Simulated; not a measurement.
# HoCo3Si2, PBE: a self-consistent calculation at fixed positions

Program: an electronic-structure code (development build), plane waves with its own PAW datasets. The cell is a known structure type with other elements put in, then strained and with its atoms displaced. It was generated, and needn't be a real material.

## Input

Lengths are in Å, energies in eV and positions fractional. Keys for the starting density, mixing and convergence are left out.

```yaml
crystal:
  lattice:
    - [5.455902, 0.045466, 0.001536]
    - [-2.688576, 4.740931, 0.043462]
    - [0.000925, 0.030767, 3.265678]
  atoms:
    - { symbol: Ho, position: [0.994324, 0.986639, 0.986084], spin: 4.0 }
    - { symbol: Co, position: [0.504169, 0.998103, 0.501729], spin: -3.0 }
    - { symbol: Co, position: [0.479055, 0.48647, 0.48383], spin: 3.0 }
    - { symbol: Co, position: [0.997348, 0.47972, 0.527051], spin: -3.0 }
    - { symbol: Si, position: [0.336697, 0.628295, 0.008357] }
    - { symbol: Si, position: [0.660962, 0.337135, 0.987196] }
kpoints:
  mp_grid: { grid: [4, 4, 6], shift: [0.0, 0.5, 0.0] }
magnetization:
  spin_polarized: true
scf:
  occupations: { method: cold, width: 0.0187 }
hamiltonian:
  pseudopotentials: { kind: paw }
  xc: pbe
basis:
  ecutwfc: 420
```

## Result

- Free energy: -27972.3208 eV per cell, -4662.0535 eV per atom (its zero depends on the PAW datasets)
- Energy extrapolated to zero smearing: -27972.3208 eV per cell
- Valence electrons: 80
- k-points at the start of the run: 48
- Spin: collinear
- Total spin moment of the cell: about 3.7 μB

Electrons near each atom are the smooth valence density's integral over a sphere (radii in Å: Ho 1.40, Co 1.39, Si 1.40). The spheres may overlap, only waves up to 11 Å⁻¹ are summed, and the values aren't ionic charges. The spin moments are the program's own, from other spheres that don't overlap.

| Atom | Electrons | Spin moment, μB |
|---|---|---|
| Ho 1 | 18.88 | 3.69 |
| Co 2 | 16.96 | 0.01 |
| Co 3 | 17.44 | -0.02 |
| Co 4 | 17.10 | -0.01 |
| Si 5 | 4.21 | 0.00 |
| Si 6 | 4.00 | 0.00 |

Long-wave Fourier components of the smooth valence density, as its integral over the cell times exp(-iG·r), in electrons:

| h k l | d, Å | Re | Im |
|---|---|---|---|
| 1 0 0 | 4.768 | -0.30 | -0.74 |
| 0 1 0 | 4.763 | -0.72 | -1.90 |
| 1 -1 0 | 4.700 | 0.49 | 2.29 |
| 0 0 1 | 3.265 | -22.4 | 2.34 |
| 1 1 0 | 2.764 | 1.93 | 2.75 |
| 2 -1 0 | 2.728 | 2.21 | -2.12 |
| 1 -2 0 | 2.724 | 1.49 | -3.79 |
| 0 1 1 | 2.717 | 23.3 | 3.73 |
| 1 0 1 | 2.706 | 23.2 | 5.70 |
| 1 -1 -1 | 2.693 | 23.6 | -0.53 |
| 1 0 -1 | 2.682 | 23.8 | -2.71 |
| 1 -1 1 | 2.671 | 23.4 | -5.15 |
| 0 1 -1 | 2.670 | 22.7 | 2.87 |
| 2 0 0 | 2.384 | 43.3 | 3.46 |

This state isn't known to be the ground state. An open f shell has many self-consistent states, and a run often ends in a higher one.
